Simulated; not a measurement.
# Cr4Cs4O4, PBE: a self-consistent calculation at fixed positions

Program: an electronic-structure code (development build), plane waves with its own PAW datasets. The cell is a known structure type with other elements put in, then strained and with its atoms displaced. It was generated, and needn't be a real material.

## Input

Lengths are in Å, energies in eV and positions fractional. Keys for the starting density, mixing and convergence are left out.

```yaml
crystal:
  lattice:
    - [-0.146055, 0.00958, 5.663458]
    - [4.87722, -4.934644, 2.702454]
    - [5.125337, 5.036706, -2.94509]
  atoms:
    - { symbol: Cr, position: [0.41212, 0.197737, 0.509384], spin: 3.0 }
    - { symbol: Cr, position: [0.411887, 0.479951, 0.810229], spin: 3.0 }
    - { symbol: Cr, position: [0.115577, 0.809417, 0.496757], spin: 3.0 }
    - { symbol: Cr, position: [0.097906, 0.512761, 0.207806], spin: 3.0 }
    - { symbol: Cs, position: [0.737828, 0.192606, 0.174587] }
    - { symbol: Cs, position: [0.079481, 0.201294, 0.802912] }
    - { symbol: Cs, position: [0.766388, 0.782096, 0.81376] }
    - { symbol: Cs, position: [0.416565, 0.811959, 0.180443] }
    - { symbol: O, position: [0.216958, 0.202775, 0.175753] }
    - { symbol: O, position: [0.562558, 0.212767, 0.822194] }
    - { symbol: O, position: [0.252511, 0.819124, 0.813405] }
    - { symbol: O, position: [0.950926, 0.810095, 0.197089] }
kpoints:
  mp_grid: { grid: [4, 3, 3], shift: [0.5, 0.5, 0.0] }
magnetization:
  spin_polarized: true
scf:
  occupations: { method: gaussian, width: 0.0432 }
hamiltonian:
  pseudopotentials: { kind: paw }
  xc: pbe
basis:
  ecutwfc: 420
```

## Result

- Free energy: -38458.2915 eV per cell, -3204.8576 eV per atom (its zero depends on the PAW datasets)
- Energy extrapolated to zero smearing: -38458.2915 eV per cell
- Valence electrons: 116
- k-points at the start of the run: 18
- Spin: collinear
- Total spin moment of the cell: about 0.0 μB

Electrons near each atom are the smooth valence density's integral over a sphere (radii in Å: Cr 1.40, Cs 1.40, O 0.95). The spheres may overlap, only waves up to 11 Å⁻¹ are summed, and the values aren't ionic charges. The spin moments are the program's own, from other spheres that don't overlap.

| Atom | Electrons | Spin moment, μB |
|---|---|---|
| Cr 1 | 12.83 | -3.44 |
| Cr 2 | 13.25 | 2.90 |
| Cr 3 | 12.92 | -3.28 |
| Cr 4 | 13.02 | 3.19 |
| Cs 5 | 6.78 | 0.01 |
| Cs 6 | 6.77 | 0.01 |
| Cs 7 | 6.75 | 0.01 |
| Cs 8 | 6.77 | 0.01 |
| O 9 | 5.56 | 0.03 |
| O 10 | 5.67 | 0.03 |
| O 11 | 5.56 | 0.01 |
| O 12 | 5.62 | 0.01 |

Long-wave Fourier components of the smooth valence density, as its integral over the cell times exp(-iG·r), in electrons:

| h k l | d, Å | Re | Im |
|---|---|---|---|
| 0 0 1 | 7.134 | 3.40 | 0.40 |
| 0 1 0 | 6.989 | -0.13 | -1.18 |
| 1 0 -1 | 5.033 | 0.33 | 29.5 |
| 0 1 1 | 4.996 | -6.04 | -1.65 |
| 0 1 -1 | 4.990 | -13.0 | -0.46 |
| 1 0 0 | 4.931 | -0.17 | -28.5 |
| 1 1 -1 | 4.914 | -0.94 | -23.1 |
| 1 1 0 | 4.821 | 2.37 | 26.5 |
| 1 0 -2 | 3.601 | -3.53 | 9.43 |
| 1 -1 -1 | 3.570 | -1.16 | 5.21 |
| 0 0 2 | 3.567 | -20.6 | 0.48 |
| 1 1 -2 | 3.555 | 3.60 | -10.7 |
| 1 -1 0 | 3.531 | -0.28 | -13.7 |
| 0 2 0 | 3.495 | -23.8 | 3.27 |

This state isn't known to be the ground state.
